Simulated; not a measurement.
# AgTe, PBE: a self-consistent calculation at fixed positions

Program: an electronic-structure code (development build), plane waves with its own PAW datasets. The cell is a known structure type with other elements put in, at an estimated volume. It was generated, and needn't be a real material.

## Input

Lengths are in Å, energies in eV and positions fractional. Keys for the starting density, mixing and convergence are left out.

```yaml
crystal:
  lattice:
    - [0.0, 3.048779, 3.048779]
    - [3.048779, 0.0, 3.048779]
    - [3.048779, 3.048779, 0.0]
  atoms:
    - { symbol: Ag, position: [0.0, 0.0, 0.0] }
    - { symbol: Te, position: [0.5, 0.5, 0.5] }
kpoints:
  mp_grid: { grid: [5, 5, 5], shift: [0.0, 0.0, 0.0] }
magnetization:
  spin_polarized: false
scf:
  occupations: { method: fermi_dirac }
  lower_state_search: "off"
hamiltonian:
  pseudopotentials: { kind: paw }
  xc: pbe
basis:
  ecutwfc: 420
```

## Result

- Free energy: -14570.4597 eV per cell, -7285.2298 eV per atom (its zero depends on the PAW datasets)
- Energy extrapolated to zero smearing: -14570.4444 eV per cell
- Valence electrons: 35
- k-points at the start of the run: 10
- Spin: not polarised

Electrons near each atom are the smooth valence density's integral over a sphere (radii in Å: Ag 1.40, Te 1.40). The spheres may overlap, only waves up to 11 Å⁻¹ are summed, and the values aren't ionic charges.

| Atom | Electrons |
|---|---|
| Ag 1 | 17.88 |
| Te 2 | 13.96 |

Long-wave Fourier components of the smooth valence density, as the integral over the cell of the density times exp(-iG·r), in electrons:

| h k l | d, Å | Re | Im |
|---|---|---|---|
| 0 1 0 | 3.520 | 3.35 | 0.00 |
| 1 0 0 | 3.520 | 3.35 | 0.00 |
| 1 1 1 | 3.520 | 3.35 | 0.00 |
| 0 0 1 | 3.520 | 3.35 | 0.00 |
| 0 1 1 | 3.049 | 22.2 | 0.00 |
| 1 0 1 | 3.049 | 22.2 | 0.00 |
| 1 1 0 | 3.049 | 22.2 | 0.00 |
| 1 1 2 | 2.156 | 15.8 | 0.00 |
| 1 -1 0 | 2.156 | 15.8 | 0.00 |
| 0 1 -1 | 2.156 | 15.8 | 0.00 |
| 1 0 -1 | 2.156 | 15.8 | 0.00 |
| 1 2 1 | 2.156 | 15.8 | 0.00 |
| 2 1 1 | 2.156 | 15.8 | 0.00 |
| 0 2 1 | 1.839 | 2.10 | 0.00 |

This state isn't known to be the ground state.
